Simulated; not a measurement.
# Cl4Br2, PBEsol: a self-consistent calculation at fixed positions

Program: an electronic-structure code (development build), plane waves with its own PAW datasets. The cell is a known structure type with other elements put in, at an estimated volume, with no exact symmetry. It was generated, and needn't be a real material.

## Input

Lengths are in Å, energies in eV and positions fractional. Keys for the starting density, mixing and convergence are left out.

```yaml
crystal:
  lattice:
    - [-0.07553526, -0.10410233, 5.91179008]
    - [5.94974641, 0.03628739, -0.07637271]
    - [3.04630881, 5.63036835, -3.0917405]
  atoms:
    - { symbol: Cl, position: [0.090444, 0.085983, 0.219276] }
    - { symbol: Cl, position: [0.865554, 0.904988, 0.759388] }
    - { symbol: Cl, position: [0.381254, 0.316177, 0.777467] }
    - { symbol: Cl, position: [0.635551, 0.691835, 0.240244] }
    - { symbol: Br, position: [0.223659, 0.991501, 0.998123] }
    - { symbol: Br, position: [0.747474, 0.012504, 0.993127] }
kpoints:
  mp_grid: { grid: [4, 4, 3], shift: [0.5, 0.5, 0.5] }
magnetization:
  spin_polarized: false
scf:
  occupations: { method: fermi_dirac }
  lower_state_search: "off"
hamiltonian:
  pseudopotentials: { kind: paw }
  xc: pbesol
basis:
  ecutwfc: 420
```

## Result

- Free energy: -9707.6965 eV per cell, -1617.9494 eV per atom (its zero depends on the PAW datasets)
- Energy extrapolated to zero smearing: -9707.5676 eV per cell
- Valence electrons: 42
- k-points at the start of the run: 24
- Spin: not polarised

Electrons near each atom are the smooth valence density's integral over a sphere (radii in Å: Cl 1.28, Br 1.40). The spheres may overlap, only waves up to 11 Å⁻¹ are summed, and the values aren't ionic charges.

| Atom | Electrons |
|---|---|
| Cl 1 | 6.33 |
| Cl 2 | 6.24 |
| Cl 3 | 6.22 |
| Cl 4 | 6.20 |
| Br 5 | 6.37 |
| Br 6 | 6.52 |

Long-wave Fourier components of the smooth valence density, as its integral over the cell times exp(-iG·r), in electrons:

| h k l | d, Å | Re | Im |
|---|---|---|---|
| 0 0 1 | 5.557 | 13.2 | 0.34 |
| 1 0 -1 | 5.294 | 0.27 | 0.47 |
| 0 1 1 | 5.269 | 15.0 | -1.04 |
| 0 1 0 | 5.219 | 15.1 | 0.29 |
| 1 0 0 | 5.143 | 1.41 | 1.63 |
| 1 -1 -1 | 4.246 | 0.14 | -0.07 |
| 1 1 0 | 4.139 | 0.21 | 0.80 |
| 1 -1 -2 | 3.429 | -15.2 | -0.55 |
| 1 1 -1 | 3.346 | 15.6 | 0.58 |
| 1 -1 0 | 3.321 | 15.0 | 0.62 |
| 1 1 1 | 3.294 | -13.4 | -0.65 |
| 1 0 -2 | 3.189 | 0.20 | 0.08 |
| 0 1 2 | 3.161 | 3.29 | -1.49 |
| 0 1 -1 | 3.129 | 3.34 | -0.66 |

This state isn't known to be the ground state.
